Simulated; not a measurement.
# C8Sc6Rh2, r2SCAN +U: a self-consistent calculation at fixed positions

Program: an electronic-structure code (development build), plane waves with its own PAW datasets. The cell is strained, with displaced atoms. It was generated, and needn't be a real material.

## Input

Lengths are in Å, energies in eV and positions fractional. Keys for the starting density, mixing and convergence are left out.

```yaml
crystal:
  lattice:
    - [5.704696, -0.02602, -0.048333]
    - [2.880818, -6.137321, -0.022192]
    - [1.626528, -0.005473, -5.391896]
  atoms:
    - { symbol: C, position: [0.281871, 0.247524, 0.930553] }
    - { symbol: C, position: [0.454488, 0.251238, 0.09012] }
    - { symbol: C, position: [0.703164, 0.74522, 0.072641] }
    - { symbol: C, position: [0.547076, 0.749103, 0.920257] }
    - { symbol: Sc, position: [0.296803, 0.380548, 0.493423] }
    - { symbol: Sc, position: [0.677924, 0.618413, 0.514796] }
    - { symbol: Sc, position: [0.755872, 0.013144, 0.761809] }
    - { symbol: Sc, position: [0.235935, 0.989992, 0.23811] }
    - { symbol: C, position: [0.047951, 0.742724, 0.404427] }
    - { symbol: C, position: [0.219157, 0.72842, 0.594229] }
    - { symbol: C, position: [0.957279, 0.254424, 0.562136] }
    - { symbol: C, position: [0.780646, 0.269289, 0.415258] }
    - { symbol: Rh, position: [0.27342, 0.0174, 0.742817] }
    - { symbol: Rh, position: [0.730854, 0.00057, 0.263261] }
    - { symbol: Sc, position: [0.171909, 0.621022, 0.016198] }
    - { symbol: Sc, position: [0.798703, 0.385718, 0.028029] }
kpoints:
  mp_grid: { grid: [4, 3, 4], shift: [0.5, 0.5, 0.0] }
magnetization:
  spin_polarized: false
scf:
  occupations: { method: fermi_dirac }
  lower_state_search: "off"
hamiltonian:
  pseudopotentials: { kind: paw }
  xc: r2scan
  hubbard:
    projectors: all-electron-ortho-atomic
    sites: [{ species: Rh, l: d, u_eff: 0.63 }]
basis:
  ecutwfc: 500
```

## Result

- Free energy: -27695.3727 eV per cell, -1730.9608 eV per atom (its zero depends on the PAW datasets)
- Energy extrapolated to zero smearing: -27695.3116 eV per cell
- Valence electrons: 132
- k-points at the start of the run: 24
- Spin: not polarised

Electrons near each atom are the smooth valence density's integral over a sphere (radii in Å: C 1.06, Sc 1.40, Rh 1.40). The spheres may overlap, only waves up to 11 Å⁻¹ are summed, and the values aren't ionic charges.

| Atom | Electrons |
|---|---|
| C 1 | 4.08 |
| C 2 | 4.05 |
| C 3 | 4.20 |
| C 4 | 4.20 |
| Sc 5 | 9.85 |
| Sc 6 | 9.82 |
| Sc 7 | 9.82 |
| Sc 8 | 9.92 |
| C 9 | 3.94 |
| C 10 | 3.86 |
| C 11 | 4.10 |
| C 12 | 4.14 |
| Rh 13 | 16.66 |
| Rh 14 | 16.65 |
| Sc 15 | 9.81 |
| Sc 16 | 9.83 |

Eigenvalues of the Hubbard occupation matrices (for one spin):

- Rh 13 4d: 0.60 0.82 0.85 0.87 0.91
- Rh 14 4d: 0.60 0.83 0.85 0.87 0.91

Long-wave Fourier components of the smooth valence density, as its integral over the cell times exp(-iG·r), in electrons:

| h k l | d, Å | Re | Im |
|---|---|---|---|
| 0 1 0 | 6.124 | 19.9 | -1.62 |
| 0 0 1 | 5.378 | -0.41 | -2.73 |
| 1 1 0 | 4.994 | -3.77 | -0.07 |
| 1 0 0 | 4.961 | -2.61 | -0.01 |
| 1 1 1 | 4.287 | 13.5 | -2.70 |
| 1 0 1 | 4.267 | 14.0 | -1.67 |
| 0 1 -1 | 4.043 | -0.34 | -0.46 |
| 0 1 1 | 4.039 | 0.92 | 2.19 |
| 1 2 0 | 3.281 | -3.39 | 1.22 |
| 1 -1 0 | 3.253 | -2.34 | -0.35 |
| 1 1 -1 | 3.246 | -13.9 | 2.73 |
| 1 0 -1 | 3.236 | -12.2 | 2.02 |
| 0 2 0 | 3.062 | 17.4 | -3.14 |
| 1 2 1 | 3.053 | -6.26 | -2.73 |

This state isn't known to be the ground state.
